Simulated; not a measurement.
# MgB2, PBE: a self-consistent calculation at fixed positions

Program: an electronic-structure code (development build), plane waves with its own PAW datasets. The cell is a slab in vacuum. It was generated, and needn't be a real material.

## Input

Lengths are in Å, energies in eV and positions fractional. Keys for the starting density, mixing and convergence are left out.

```yaml
crystal:
  lattice:
    - [3.077911, 0.0, 0.0]
    - [0.038863, -3.541843, 0.0]
    - [0.0, 0.0, 12.922234]
  atoms:
    - { symbol: Mg, position: [0.555275, 0.997043, 0.170146] }
    - { symbol: B, position: [0.081774, 0.491598, 0.104608] }
    - { symbol: B, position: [0.570422, 0.492761, 0.036281] }
kpoints:
  mp_grid: { grid: [6, 5, 1], shift: [0.5, 0.5, 0.0] }
magnetization:
  spin_polarized: false
scf:
  occupations: { method: fermi_dirac }
  lower_state_search: "off"
hamiltonian:
  pseudopotentials: { kind: paw }
  xc: pbe
basis:
  ecutwfc: 420
```

## Result

- Free energy: -2232.4252 eV per cell, -744.1417 eV per atom (its zero depends on the PAW datasets)
- Energy extrapolated to zero smearing: -2232.4036 eV per cell
- Valence electrons: 16
- k-points at the start of the run: 15
- Spin: not polarised

Electrons near each atom are the smooth valence density's integral over a sphere (radii in Å: Mg 1.40, B 1.15). The spheres may overlap, only waves up to 11 Å⁻¹ are summed, and the values aren't ionic charges.

| Atom | Electrons |
|---|---|
| Mg 1 | 8.99 |
| B 2 | 2.86 |
| B 3 | 2.62 |

Long-wave Fourier components of the smooth valence density, as its integral over the cell times exp(-iG·r), in electrons:

| h k l | d, Å | Re | Im |
|---|---|---|---|
| 0 0 1 | 12.922 | 9.82 | -10.9 |
| 0 0 2 | 6.461 | -1.85 | -11.3 |
| 0 0 3 | 4.307 | -7.49 | -2.84 |
| 0 1 0 | 3.542 | 4.07 | -0.03 |
| 0 1 1 | 3.416 | 0.80 | -5.09 |
| 0 1 -1 | 3.416 | 0.71 | 4.94 |
| 0 0 4 | 3.231 | -3.75 | 4.67 |
| 0 1 2 | 3.106 | -5.34 | -4.11 |
| 0 1 -2 | 3.106 | -5.34 | 3.82 |
| 1 0 0 | 3.078 | -6.50 | 2.19 |
| 1 0 1 | 2.994 | -1.51 | 6.39 |
| 1 0 -1 | 2.994 | -5.07 | -4.21 |
| 1 0 2 | 2.779 | 4.45 | 3.95 |
| 1 0 -2 | 2.779 | 1.22 | -5.93 |

This state isn't known to be the ground state.
